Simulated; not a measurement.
# Ag2Cd4Ga2Se8, a composed functional: a self-consistent calculation at fixed positions

Program: an electronic-structure code (development build), plane waves with its own PAW datasets. The cell is a known structure type with other elements put in, at an estimated volume, with no exact symmetry. It was generated, and needn't be a real material.

## Input

Lengths are in Å, energies in eV and positions fractional. Keys for the starting density, mixing and convergence are left out.

```yaml
crystal:
  lattice:
    - [8.14118238, -0.02761864, -0.00127025]
    - [-0.02354613, 6.97998142, -0.04247943]
    - [-0.00103023, -0.04041008, 6.67069429]
  atoms:
    - { symbol: Ag, position: [0.992943, 0.350871, 0.522085] }
    - { symbol: Ag, position: [0.47209, 0.667859, 0.019002] }
    - { symbol: Cd, position: [0.243437, 0.849771, 0.526047] }
    - { symbol: Cd, position: [0.213362, 0.198722, 0.977932] }
    - { symbol: Cd, position: [0.754668, 0.774078, 0.505975] }
    - { symbol: Cd, position: [0.759355, 0.160555, 0.013274] }
    - { symbol: Ga, position: [0.50837, 0.312009, 0.51289] }
    - { symbol: Ga, position: [0.99592, 0.677653, 0.047567] }
    - { symbol: Se, position: [0.261173, 0.154777, 0.390863] }
    - { symbol: Se, position: [0.253697, 0.813792, 0.914709] }
    - { symbol: Se, position: [0.741736, 0.161031, 0.393389] }
    - { symbol: Se, position: [0.781515, 0.830234, 0.904352] }
    - { symbol: Se, position: [0.995875, 0.675795, 0.400882] }
    - { symbol: Se, position: [0.51213, 0.338698, 0.857435] }
    - { symbol: Se, position: [0.489419, 0.633129, 0.348551] }
    - { symbol: Se, position: [0.979306, 0.399354, 0.849461] }
kpoints:
  mp_grid: { grid: [3, 3, 3], shift: [0.0, 0.5, 0.0] }
magnetization:
  spin_polarized: false
scf:
  occupations: { method: fermi_dirac }
  lower_state_search: "off"
hamiltonian:
  pseudopotentials: { kind: paw }
  xc: { exchange: { pbe: 0.76, slater: 0.24 }, correlation: lda }
basis:
  ecutwfc: 420
```

## Result

- Free energy: -99656.1597 eV per cell, -6228.5100 eV per atom (its zero depends on the PAW datasets)
- Energy extrapolated to zero smearing: -99656.1593 eV per cell
- Valence electrons: 272
- k-points at the start of the run: 14
- Spin: not polarised

Electrons near each atom are the smooth valence density's integral over a sphere (radii in Å: Ag 1.40, Cd 1.40, Ga 1.40, Se 1.40). The spheres may overlap, only waves up to 11 Å⁻¹ are summed, and the values aren't ionic charges.

| Atom | Electrons |
|---|---|
| Ag 1 | 18.41 |
| Ag 2 | 18.60 |
| Cd 3 | 18.97 |
| Cd 4 | 18.73 |
| Cd 5 | 19.04 |
| Cd 6 | 18.91 |
| Ga 7 | 12.28 |
| Ga 8 | 12.35 |
| Se 9 | 15.25 |
| Se 10 | 15.44 |
| Se 11 | 15.21 |
| Se 12 | 15.28 |
| Se 13 | 15.58 |
| Se 14 | 15.22 |
| Se 15 | 15.36 |
| Se 16 | 15.46 |

Long-wave Fourier components of the smooth valence density, as its integral over the cell times exp(-iG·r), in electrons:

| h k l | d, Å | Re | Im |
|---|---|---|---|
| 1 0 0 | 8.141 | 7.61 | 1.31 |
| 0 1 0 | 6.979 | -6.80 | 5.53 |
| 0 0 1 | 6.670 | -1.24 | 2.69 |
| 1 -1 0 | 5.317 | -3.04 | -2.77 |
| 1 1 0 | 5.281 | 1.87 | -4.96 |
| 1 0 -1 | 5.160 | -9.11 | -9.03 |
| 1 0 1 | 5.159 | -5.28 | 4.19 |
| 0 1 -1 | 4.852 | -7.97 | 0.90 |
| 0 1 1 | 4.793 | 9.55 | -7.21 |
| 1 -1 1 | 4.176 | 8.93 | 14.4 |
| 1 1 -1 | 4.160 | 10.8 | 10.9 |
| 1 -1 -1 | 4.139 | -1.03 | 24.1 |
| 1 1 1 | 4.122 | 15.3 | -2.22 |
| 2 0 0 | 4.071 | -11.3 | 10.1 |

This state isn't known to be the ground state.
